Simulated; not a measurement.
# Pd4Bi4Zn2, a composed functional: a self-consistent calculation at fixed positions

Program: an electronic-structure code (development build), plane waves with its own PAW datasets. The cell is a known structure type with other elements put in, at an estimated volume. It was generated, and needn't be a real material.

## Input

Lengths are in Å, energies in eV and positions fractional. Keys for the starting density, mixing and convergence are left out.

```yaml
crystal:
  lattice:
    - [0.0, 0.0, 6.186854]
    - [6.251, -3.176773, 3.093427]
    - [6.251, 3.176773, -3.093427]
  atoms:
    - { symbol: Pd, position: [0.29327, 0.07086, 0.6574] }
    - { symbol: Pd, position: [0.70673, 0.92914, 0.3426] }
    - { symbol: Pd, position: [0.20673, 0.6574, 0.07086] }
    - { symbol: Pd, position: [0.79327, 0.3426, 0.92914] }
    - { symbol: Bi, position: [0.28871, 0.82502, 0.40244] }
    - { symbol: Bi, position: [0.71129, 0.17498, 0.59756] }
    - { symbol: Bi, position: [0.21129, 0.40244, 0.82502] }
    - { symbol: Bi, position: [0.78871, 0.59756, 0.17498] }
    - { symbol: Zn, position: [0.25, 0.5, 0.5] }
    - { symbol: Zn, position: [0.75, 0.5, 0.5] }
kpoints:
  mp_grid: { grid: [2, 2, 2], shift: [0, 0, 0] }
magnetization:
  spin_polarized: false
scf:
  occupations: { method: cold, width: 0.0136 }
hamiltonian:
  pseudopotentials: { kind: paw }
  xc: { exchange: pbesol, correlation: pbesol, exx: { coeff: 0.323 } }
basis:
  ecutwfc: 420
```

## Result

The hybrid ran on the mesh above. Its free energy and density were then corrected to a 4×3×3 mesh, by adding the change that a PBEsol run showed between the two meshes.

- Free energy: -83511.8881 eV per cell, -8351.1888 eV per atom (its zero depends on the PAW datasets)
- Valence electrons: 156
- k-points at the start of the run: 5
- Spin: not polarised

Electrons near each atom are the smooth valence density's integral over a sphere (radii in Å: Pd 1.40, Bi 1.40, Zn 1.40). The spheres may overlap, only waves up to 11 Å⁻¹ are summed, and the values aren't ionic charges.

| Atom | Electrons |
|---|---|
| Pd 1 | 17.08 |
| Pd 2 | 17.08 |
| Pd 3 | 17.08 |
| Pd 4 | 17.08 |
| Bi 5 | 12.85 |
| Bi 6 | 12.85 |
| Bi 7 | 12.85 |
| Bi 8 | 12.85 |
| Zn 9 | 11.77 |
| Zn 10 | 11.77 |

Long-wave Fourier components of the smooth valence density, as its integral over the cell times exp(-iG·r), in electrons:

| h k l | d, Å | Re | Im |
|---|---|---|---|
| 0 1 1 | 6.251 | 19.9 | 0.00 |
| 0 0 1 | 5.664 | -18.9 | 0.00 |
| 0 1 0 | 5.664 | -18.9 | 0.00 |
| 1 1 1 | 3.616 | 14.8 | 0.00 |
| 1 -1 -1 | 3.616 | -14.8 | 0.00 |
| 1 0 -2 | 3.616 | 14.7 | 0.00 |
| 1 2 0 | 3.616 | -14.7 | 0.00 |
| 0 1 2 | 3.485 | -25.1 | 0.00 |
| 0 2 1 | 3.485 | -25.1 | 0.00 |
| 0 1 -1 | 3.177 | -53.9 | 0.00 |
| 0 2 2 | 3.126 | -60.6 | 0.00 |
| 2 1 -1 | 3.093 | 63.1 | 0.00 |
| 0 0 2 | 2.832 | 17.8 | 0.00 |
| 0 2 0 | 2.832 | 17.8 | 0.00 |

This state isn't known to be the ground state.
